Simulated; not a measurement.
# Ni5Y, PBE: a self-consistent calculation at fixed positions

Program: an electronic-structure code (development build), plane waves with its own PAW datasets. The cell is a known structure type with other elements put in, then strained and with its atoms displaced. It was generated, and needn't be a real material.

## Input

Lengths are in Å, energies in eV and positions fractional. Keys for the starting density, mixing and convergence are left out.

```yaml
crystal:
  lattice:
    - [2.505498, 4.16521, 0.030227]
    - [-2.420417, 4.116089, 0.089755]
    - [-0.047561, 0.055347, 3.807949]
  atoms:
    - { symbol: Ni, position: [0.347381, 0.327017, 0.004676] }
    - { symbol: Ni, position: [0.635774, 0.673157, 0.002148] }
    - { symbol: "Y", position: [0.004124, 0.003333, 0.011425] }
    - { symbol: Ni, position: [0.504743, 0.477021, 0.511472] }
    - { symbol: Ni, position: [0.507478, 0.997103, 0.449292] }
    - { symbol: Ni, position: [0.002979, 0.496317, 0.517763] }
kpoints:
  mp_grid: { grid: [4, 4, 5], shift: [0.0, 0.5, 0.5] }
magnetization:
  spin_polarized: false
scf:
  occupations: { method: fermi_dirac }
  lower_state_search: "off"
hamiltonian:
  pseudopotentials: { kind: paw }
  xc: pbe
basis:
  ecutwfc: 420
```

## Result

- Free energy: -33048.6817 eV per cell, -5508.1136 eV per atom (its zero depends on the PAW datasets)
- Energy extrapolated to zero smearing: -33048.5655 eV per cell
- Valence electrons: 101
- k-points at the start of the run: 40
- Spin: not polarised

Electrons near each atom are the smooth valence density's integral over a sphere (radii in Å: Ni 1.38, Y 1.40). The spheres may overlap, only waves up to 11 Å⁻¹ are summed, and the values aren't ionic charges.

| Atom | Electrons |
|---|---|
| Ni 1 | 18.21 |
| Ni 2 | 18.08 |
| Y 3 | 9.00 |
| Ni 4 | 18.15 |
| Ni 5 | 18.21 |
| Ni 6 | 17.94 |

Long-wave Fourier components of the smooth valence density, as its integral over the cell times exp(-iG·r), in electrons:

| h k l | d, Å | Re | Im |
|---|---|---|---|
| 1 0 0 | 4.271 | -27.4 | -0.30 |
| 0 1 0 | 4.194 | -22.5 | -2.45 |
| 1 1 0 | 4.139 | -21.0 | 1.13 |
| 0 0 1 | 3.806 | -7.38 | -3.08 |
| 0 1 1 | 2.870 | 6.40 | -4.81 |
| 1 0 -1 | 2.851 | 1.20 | -6.40 |
| 1 1 1 | 2.843 | 6.87 | 0.89 |
| 1 0 1 | 2.832 | 1.18 | 2.93 |
| 0 1 -1 | 2.769 | 6.04 | 8.44 |
| 1 1 -1 | 2.761 | 6.30 | -6.05 |
| 1 -1 0 | 2.462 | 15.5 | 0.46 |
| 2 1 0 | 2.429 | 15.1 | 0.42 |
| 1 2 0 | 2.386 | 16.0 | -1.62 |
| 2 0 0 | 2.135 | 30.8 | -2.81 |

This state isn't known to be the ground state.
